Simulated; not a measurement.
# RbCd4As3, PBE: a self-consistent calculation at fixed positions

Program: an electronic-structure code (development build), plane waves with its own PAW datasets. The cell matches entry 4326073 of the Crystallography Open Database, at 0.996 times its volume per atom.

## Input

Lengths are in Å, energies in eV and positions fractional. Keys for the starting density, mixing and convergence are left out.

```yaml
crystal:
  lattice:
    - [4.468906, 0.0, 0.0]
    - [-2.234453, 3.870189, 0.0]
    - [-2.234453, 1.290063, 12.298009]
  atoms:
    - { symbol: Rb, position: [0.5, 0.5, 0.5] }
    - { symbol: Cd, position: [0.08647, 0.91353, 0.25941] }
    - { symbol: Cd, position: [0.91353, 0.08647, 0.74059] }
    - { symbol: Cd, position: [0.30242, 0.69758, 0.90726] }
    - { symbol: Cd, position: [0.69758, 0.30242, 0.09274] }
    - { symbol: As, position: [0.231, 0.769, 0.693] }
    - { symbol: As, position: [0.769, 0.231, 0.307] }
    - { symbol: As, position: [0.0, 0.0, 0.0] }
kpoints:
  mp_grid: { grid: [5, 5, 2], shift: [0.5, 0.5, 0.0] }
magnetization:
  spin_polarized: false
scf:
  occupations: { method: cold, width: 0.1208 }
  lower_state_search: "off"
hamiltonian:
  pseudopotentials: { kind: paw }
  xc: pbe
basis:
  ecutwfc: 420
```

## Result

- Free energy: -50855.5101 eV per cell, -6356.9388 eV per atom (its zero depends on the PAW datasets)
- Energy extrapolated to zero smearing: -50855.5101 eV per cell
- Valence electrons: 134
- k-points at the start of the run: 18
- Spin: not polarised

Electrons near each atom are the smooth valence density's integral over a sphere (radii in Å: Rb 1.40, Cd 1.40, As 1.40). The spheres may overlap, only waves up to 11 Å⁻¹ are summed, and the values aren't ionic charges.

| Atom | Electrons |
|---|---|
| Rb 1 | 7.47 |
| Cd 2 | 18.78 |
| Cd 3 | 18.78 |
| Cd 4 | 18.72 |
| Cd 5 | 18.72 |
| As 6 | 14.13 |
| As 7 | 14.13 |
| As 8 | 14.04 |

Long-wave Fourier components of the smooth valence density, as its integral over the cell times exp(-iG·r), in electrons:

| h k l | d, Å | Re | Im |
|---|---|---|---|
| 0 0 1 | 12.298 | 26.0 | 0.00 |
| 0 0 2 | 6.149 | -21.3 | 0.00 |
| 0 0 3 | 4.099 | 27.4 | 0.00 |
| 0 1 0 | 3.849 | 25.4 | 0.00 |
| 1 0 0 | 3.849 | 25.4 | 0.00 |
| 1 -1 -1 | 3.849 | 25.4 | 0.00 |
| 0 1 1 | 3.788 | -15.5 | 0.00 |
| 1 0 -1 | 3.788 | -15.5 | 0.00 |
| 1 -1 0 | 3.788 | -15.5 | 0.00 |
| 0 1 -1 | 3.569 | 26.7 | 0.00 |
| 1 0 1 | 3.569 | 26.7 | 0.00 |
| 1 -1 -2 | 3.569 | 26.7 | 0.00 |
| 0 1 2 | 3.427 | -37.2 | 0.00 |
| 1 0 -2 | 3.427 | -37.2 | 0.00 |

This state isn't known to be the ground state.
